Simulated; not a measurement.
# Cd2Cr2F12, PBE +U: a self-consistent calculation at fixed positions

Program: an electronic-structure code (development build), plane waves with its own PAW datasets. The cell matches entry 1525283 of the Crystallography Open Database, at 1.028 times its volume per atom.

## Input

Lengths are in Å, energies in eV and positions fractional. Keys for the starting density, mixing and convergence are left out.

```yaml
crystal:
  lattice:
    - [0.0, 2.99492534, 9.4698046]
    - [5.18736353, 0.0, 0.0]
    - [0.0, -2.99492534, 4.7349023]
  atoms:
    - { symbol: Cd, position: [0.0, 0.5, 0.5] }
    - { symbol: Cd, position: [0.5, 0.0, 0.5] }
    - { symbol: Cr, position: [0.0, 0.0, 0.0] }
    - { symbol: Cr, position: [0.5, 0.5, 0.0] }
    - { symbol: F, position: [0.425, 0.795, 0.925] }
    - { symbol: F, position: [0.925, 0.295, 0.925] }
    - { symbol: F, position: [0.0725, 0.8525, 0.63] }
    - { symbol: F, position: [0.5725, 0.3525, 0.63] }
    - { symbol: F, position: [0.2775, 0.3525, 0.22] }
    - { symbol: F, position: [0.7775, 0.8525, 0.22] }
    - { symbol: F, position: [0.075, 0.705, 0.075] }
    - { symbol: F, position: [0.575, 0.205, 0.075] }
    - { symbol: F, position: [0.4275, 0.6475, 0.37] }
    - { symbol: F, position: [0.9275, 0.1475, 0.37] }
    - { symbol: F, position: [0.2225, 0.1475, 0.78] }
    - { symbol: F, position: [0.7225, 0.6475, 0.78] }
kpoints:
  mp_grid: { grid: [3, 4, 4], shift: [0.0, 0.5, 0.0] }
magnetization:
  spin_polarized: true
scf:
  occupations: { method: fermi_dirac }
hamiltonian:
  pseudopotentials: { kind: paw }
  xc: pbe
  hubbard: { projectors: atomic, sites: [{ species: Cr, l: d, u_eff: 2.03 }] }
basis:
  ecutwfc: 420
```

## Result

- Free energy: -32965.4588 eV per cell, -2060.3412 eV per atom (its zero depends on the PAW datasets)
- Energy extrapolated to zero smearing: -32965.4220 eV per cell
- Valence electrons: 152
- k-points at the start of the run: 24
- Spin: collinear
- Total spin moment of the cell: about 4.0 μB

Electrons near each atom are the smooth valence density's integral over a sphere (radii in Å: Cd 1.40, Cr 1.40, F 0.96). The spheres may overlap, only waves up to 11 Å⁻¹ are summed, and the values aren't ionic charges. The spin moments are the program's own, from other spheres that don't overlap.

| Atom | Electrons | Spin moment, μB |
|---|---|---|
| Cd 1 | 18.52 | 0.00 |
| Cd 2 | 18.52 | 0.00 |
| Cr 3 | 14.67 | 1.68 |
| Cr 4 | 14.67 | 1.68 |
| F 5 | 6.69 | -0.01 |
| F 6 | 6.69 | -0.01 |
| F 7 | 6.69 | -0.01 |
| F 8 | 6.69 | -0.01 |
| F 9 | 6.69 | -0.01 |
| F 10 | 6.69 | -0.01 |
| F 11 | 6.69 | -0.01 |
| F 12 | 6.69 | -0.01 |
| F 13 | 6.69 | -0.01 |
| F 14 | 6.69 | -0.01 |
| F 15 | 6.69 | -0.01 |
| F 16 | 6.69 | -0.01 |

Long-wave Fourier components of the smooth valence density, as its integral over the cell times exp(-iG·r), in electrons:

| h k l | d, Å | Re | Im |
|---|---|---|---|
| 2 0 1 | 4.735 | 1.56 | 0.00 |
| 1 1 0 | 4.283 | -0.38 | 0.00 |
| 1 -1 0 | 4.283 | -0.38 | 0.00 |
| 0 0 1 | 4.283 | -0.38 | 0.00 |
| 1 1 1 | 3.797 | 57.1 | 0.00 |
| 1 -1 1 | 3.797 | 57.1 | 0.00 |
| 2 0 0 | 3.797 | 57.1 | 0.00 |
| 3 1 1 | 2.786 | 40.0 | 0.00 |
| 3 -1 1 | 2.786 | 40.0 | 0.00 |
| 2 0 2 | 2.786 | 40.0 | 0.00 |
| 0 2 0 | 2.594 | 12.7 | 0.00 |
| 1 1 -1 | 2.594 | 12.7 | 0.00 |
| 1 -1 -1 | 2.594 | 12.7 | 0.00 |
| 3 1 2 | 2.401 | -13.1 | 0.00 |

This state isn't known to be the ground state.
